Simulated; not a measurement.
# La4O4Se3, r2SCAN: a self-consistent calculation at fixed positions

Program: an electronic-structure code (development build), plane waves with its own PAW datasets. The cell matches entry 2106299 of the Crystallography Open Database, at 1.010 times its volume per atom.

## Input

Lengths are in Å, energies in eV and positions fractional. Keys for the starting density, mixing and convergence are left out.

```yaml
crystal:
  lattice:
    - [0.0, 0.0, 4.11396]
    - [0.0, -8.617146, 0.0]
    - [6.636908, 0.0, 2.05698]
  atoms:
    - { symbol: La, position: [0.982, 0.5, 0.036] }
    - { symbol: O, position: [0.377, 0.5, 0.246] }
    - { symbol: Se, position: [0.689, 0.0, 0.622] }
    - { symbol: Se, position: [0.644, 0.644, 0.712] }
    - { symbol: Se, position: [0.644, 0.356, 0.712] }
    - { symbol: La, position: [0.314, 0.764, 0.372] }
    - { symbol: La, position: [0.314, 0.236, 0.372] }
    - { symbol: La, position: [0.0, 0.0, 0.0] }
    - { symbol: O, position: [0.908, 0.756, 0.184] }
    - { symbol: O, position: [0.908, 0.244, 0.184] }
    - { symbol: O, position: [0.415, 0.0, 0.17] }
kpoints:
  mp_grid: { grid: [5, 2, 3], shift: [0.0, 0.0, 0.0] }
magnetization:
  spin_polarized: false
scf:
  occupations: { method: fermi_dirac, width: 0.0875 }
  lower_state_search: "off"
hamiltonian:
  pseudopotentials: { kind: paw }
  xc: r2scan
basis:
  ecutwfc: 500
```

## Result

- Free energy: -43791.2881 eV per cell, -3981.0262 eV per atom (its zero depends on the PAW datasets)
- Energy extrapolated to zero smearing: -43791.2881 eV per cell
- Valence electrons: 116
- k-points at the start of the run: 16
- Spin: not polarised

Electrons near each atom are the smooth valence density's integral over a sphere (radii in Å: La 1.40, O 0.95, Se 1.40). The spheres may overlap, only waves up to 11 Å⁻¹ are summed, and the values aren't ionic charges.

| Atom | Electrons |
|---|---|
| La 1 | 8.20 |
| O 2 | 5.69 |
| Se 3 | 15.09 |
| Se 4 | 15.05 |
| Se 5 | 15.05 |
| La 6 | 8.20 |
| La 7 | 8.20 |
| La 8 | 8.20 |
| O 9 | 5.72 |
| O 10 | 5.72 |
| O 11 | 5.74 |

Long-wave Fourier components of the smooth valence density, as its integral over the cell times exp(-iG·r), in electrons:

| h k l | d, Å | Re | Im |
|---|---|---|---|
| 0 1 0 | 8.617 | -1.43 | 0.00 |
| 0 0 1 | 6.637 | -4.97 | 2.98 |
| 0 1 1 | 5.258 | -4.06 | -5.99 |
| 0 1 -1 | 5.258 | -4.06 | 5.99 |
| 0 2 0 | 4.309 | 7.23 | 0.00 |
| 1 0 0 | 3.930 | -12.8 | 21.0 |
| 1 0 1 | 3.930 | -12.8 | -21.0 |
| 0 2 1 | 3.614 | 8.64 | 8.91 |
| 0 2 -1 | 3.614 | 8.64 | -8.91 |
| 1 1 0 | 3.575 | 3.91 | -0.67 |
| 1 1 1 | 3.575 | 3.91 | 0.67 |
| 1 -1 0 | 3.575 | 3.91 | -0.67 |
| 1 -1 1 | 3.575 | 3.91 | 0.67 |
| 0 0 2 | 3.318 | -25.5 | -26.5 |

This state isn't known to be the ground state.
